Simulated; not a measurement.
# Cd2Br4, r2SCAN: a self-consistent calculation at fixed positions

Program: an electronic-structure code (development build), plane waves with its own PAW datasets. The cell is a known structure type with other elements put in, at an estimated volume. It was generated, and needn't be a real material.

## Input

Lengths are in Å, energies in eV and positions fractional. Keys for the starting density, mixing and convergence are left out.

```yaml
crystal:
  lattice:
    - [4.030207, 0.0, 0.0]
    - [0.0, 4.030207, 0.0]
    - [0.0, 0.0, 11.389796]
  atoms:
    - { symbol: Cd, position: [0.25, 0.75, 0.25] }
    - { symbol: Cd, position: [0.75, 0.25, 0.75] }
    - { symbol: Br, position: [0.25, 0.25, 0.3912] }
    - { symbol: Br, position: [0.25, 0.25, 0.8912] }
    - { symbol: Br, position: [0.75, 0.75, 0.6088] }
    - { symbol: Br, position: [0.75, 0.75, 0.1088] }
kpoints:
  mp_grid: { grid: [5, 5, 2], shift: [0.0, 0.0, 0.5] }
magnetization:
  spin_polarized: false
scf:
  occupations: { method: fermi_dirac, width: 0.0568 }
  lower_state_search: "off"
hamiltonian:
  pseudopotentials: { kind: paw }
  xc: r2scan
basis:
  ecutwfc: 500
```

## Result

- Free energy: -27713.6886 eV per cell, -4618.9481 eV per atom (its zero depends on the PAW datasets)
- Energy extrapolated to zero smearing: -27713.6886 eV per cell
- Valence electrons: 68
- k-points at the start of the run: 6
- Spin: not polarised

Electrons near each atom are the smooth valence density's integral over a sphere (radii in Å: Cd 1.40, Br 1.40). The spheres may overlap, only waves up to 11 Å⁻¹ are summed, and the values aren't ionic charges.

| Atom | Electrons |
|---|---|
| Cd 1 | 18.72 |
| Cd 2 | 18.72 |
| Br 3 | 6.14 |
| Br 4 | 6.14 |
| Br 5 | 6.14 |
| Br 6 | 6.14 |

Long-wave Fourier components of the smooth valence density, as the integral over the cell of the density times exp(-iG·r), in electrons:

| h k l | d, Å | Re | Im |
|---|---|---|---|
| 0 0 2 | 5.695 | -30.5 | 0.00 |
| 0 1 1 | 3.799 | 30.4 | 0.00 |
| 0 1 -1 | 3.799 | -30.4 | 0.00 |
| 1 0 1 | 3.799 | -30.4 | 0.00 |
| 1 0 -1 | 3.799 | 30.4 | 0.00 |
| 0 1 2 | 3.290 | 13.2 | 0.00 |
| 0 1 -2 | 3.290 | -13.2 | 0.00 |
| 1 0 2 | 3.290 | 13.2 | 0.00 |
| 1 0 -2 | 3.290 | -13.2 | 0.00 |
| 1 1 0 | 2.850 | 15.7 | 0.00 |
| 1 -1 0 | 2.850 | -15.7 | 0.00 |
| 0 0 4 | 2.847 | 16.3 | 0.00 |
| 0 1 3 | 2.764 | -25.5 | 0.00 |
| 0 1 -3 | 2.764 | 25.5 | 0.00 |

This state isn't known to be the ground state.
